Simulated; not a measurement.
# Se2Au2S2, a composed functional: a self-consistent calculation at fixed positions

Program: an electronic-structure code (development build), plane waves with its own PAW datasets. The cell is a known structure type with other elements put in, then strained and with its atoms displaced. It was generated, and needn't be a real material.

## Input

Lengths are in Å, energies in eV and positions fractional. Keys for the starting density, mixing and convergence are left out.

```yaml
crystal:
  lattice:
    - [3.033324, 3.453172, 0.01571]
    - [2.930598, -3.370677, 0.05936]
    - [-0.077642, 0.036254, -5.924799]
  atoms:
    - { symbol: Se, position: [0.373778, 0.626509, 0.749835] }
    - { symbol: Se, position: [0.614705, 0.358854, 0.26252] }
    - { symbol: Au, position: [0.005225, 0.990794, 0.006198] }
    - { symbol: Au, position: [0.995677, 0.008566, 0.514167] }
    - { symbol: S, position: [0.793463, 0.211642, 0.761795] }
    - { symbol: S, position: [0.216841, 0.780681, 0.257021] }
kpoints:
  mp_grid: { grid: [4, 4, 3], shift: [0.0, 0.0, 0.5] }
magnetization:
  spin_polarized: false
scf:
  occupations: { method: fermi_dirac, width: 0.0202 }
  lower_state_search: "off"
hamiltonian:
  pseudopotentials: { kind: paw }
  xc: { exchange: { pbe: 0.51, rpbe: 0.49 }, correlation: lda }
basis:
  ecutwfc: 420
```

## Result

- Free energy: -39353.4287 eV per cell, -6558.9048 eV per atom (its zero depends on the PAW datasets)
- Energy extrapolated to zero smearing: -39353.4253 eV per cell
- Valence electrons: 82
- k-points at the start of the run: 26
- Spin: not polarised

Electrons near each atom are the smooth valence density's integral over a sphere (radii in Å: Se 1.40, Au 1.40, S 1.32). The spheres may overlap, only waves up to 11 Å⁻¹ are summed, and the values aren't ionic charges.

| Atom | Electrons |
|---|---|
| Se 1 | 14.71 |
| Se 2 | 14.70 |
| Au 3 | 18.41 |
| Au 4 | 18.43 |
| S 5 | 6.17 |
| S 6 | 5.89 |

Long-wave Fourier components of the smooth valence density, as its integral over the cell times exp(-iG·r), in electrons:

| h k l | d, Å | Re | Im |
|---|---|---|---|
| 0 0 1 | 5.923 | -0.93 | 0.86 |
| 1 0 0 | 4.555 | 13.0 | -0.85 |
| 0 1 0 | 4.425 | 14.1 | -0.69 |
| 1 0 -1 | 3.630 | -9.12 | -2.49 |
| 0 1 -1 | 3.593 | 11.9 | 1.85 |
| 1 0 1 | 3.591 | 10.7 | 0.41 |
| 0 1 1 | 3.499 | -10.5 | 1.78 |
| 1 -1 0 | 3.411 | 19.5 | 0.21 |
| 1 1 0 | 2.980 | 49.7 | 1.70 |
| 1 -1 1 | 2.973 | -24.0 | -0.09 |
| 0 0 2 | 2.962 | -3.44 | -0.69 |
| 1 -1 -1 | 2.939 | 23.8 | -1.93 |
| 1 1 -1 | 2.690 | -2.49 | -0.31 |
| 1 1 1 | 2.635 | 1.09 | 1.09 |

This state isn't known to be the ground state.
